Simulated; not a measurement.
# Ni2Y2V4, a composed functional: a self-consistent calculation at fixed positions

Program: an electronic-structure code (development build), plane waves with its own PAW datasets. The cell is a known structure type with other elements put in, at an estimated volume. It was generated, and needn't be a real material.

## Input

Lengths are in Å, energies in eV and positions fractional. Keys for the starting density, mixing and convergence are left out.

```yaml
crystal:
  lattice:
    - [3.859823, 0.0, 0.0]
    - [1.929912, -4.660196, 0.0]
    - [0.0, 0.0, -6.529641]
  atoms:
    - { symbol: Ni, position: [0.78756, 0.42488, 0.75] }
    - { symbol: Ni, position: [0.21244, 0.57512, 0.25] }
    - { symbol: "Y", position: [0.06858, 0.86284, 0.75] }
    - { symbol: "Y", position: [0.93142, 0.13716, 0.25] }
    - { symbol: V, position: [0.35706, 0.28588, 0.95022] }
    - { symbol: V, position: [0.64294, 0.71412, 0.45022] }
    - { symbol: V, position: [0.64294, 0.71412, 0.04978] }
    - { symbol: V, position: [0.35706, 0.28588, 0.54978] }
kpoints:
  mp_grid: { grid: [5, 4, 3], shift: [0.0, 0.5, 0.0] }
magnetization:
  spin_polarized: false
scf:
  occupations: { method: fermi_dirac, width: 0.0114 }
  lower_state_search: "off"
hamiltonian:
  pseudopotentials: { kind: paw }
  xc: { exchange: { slater: 0.52, rpbe: 0.48 }, correlation: lyp }
basis:
  ecutwfc: 420
```

## Result

- Free energy: -30633.2570 eV per cell, -3829.1571 eV per atom (its zero depends on the PAW datasets)
- Energy extrapolated to zero smearing: -30633.2539 eV per cell
- Valence electrons: 110
- k-points at the start of the run: 20
- Spin: not polarised

Electrons near each atom are the smooth valence density's integral over a sphere (radii in Å: Ni 1.38, Y 1.40, V 1.40). The spheres may overlap, only waves up to 11 Å⁻¹ are summed, and the values aren't ionic charges.

| Atom | Electrons |
|---|---|
| Ni 1 | 18.30 |
| Ni 2 | 18.30 |
| Y 3 | 9.29 |
| Y 4 | 9.29 |
| V 5 | 12.51 |
| V 6 | 12.51 |
| V 7 | 12.51 |
| V 8 | 12.51 |

Long-wave Fourier components of the smooth valence density, as its integral over the cell times exp(-iG·r), in electrons:

| h k l | d, Å | Re | Im |
|---|---|---|---|
| 0 1 0 | 4.660 | -27.5 | 0.00 |
| 0 1 1 | 3.793 | 15.1 | 0.00 |
| 0 1 -1 | 3.793 | -15.1 | 0.00 |
| 1 0 0 | 3.566 | -4.94 | 0.00 |
| 1 1 0 | 3.566 | -4.95 | 0.00 |
| 0 0 2 | 3.265 | -11.2 | 0.00 |
| 1 0 1 | 3.130 | -14.1 | 0.00 |
| 1 0 -1 | 3.130 | 14.1 | 0.00 |
| 1 1 1 | 3.130 | 14.0 | 0.00 |
| 1 1 -1 | 3.130 | -14.0 | 0.00 |
| 0 1 2 | 2.674 | 11.3 | 0.00 |
| 0 1 -2 | 2.674 | 11.3 | 0.00 |
| 1 -1 0 | 2.420 | 11.6 | 0.00 |
| 1 2 0 | 2.420 | 11.6 | 0.00 |

This state isn't known to be the ground state.
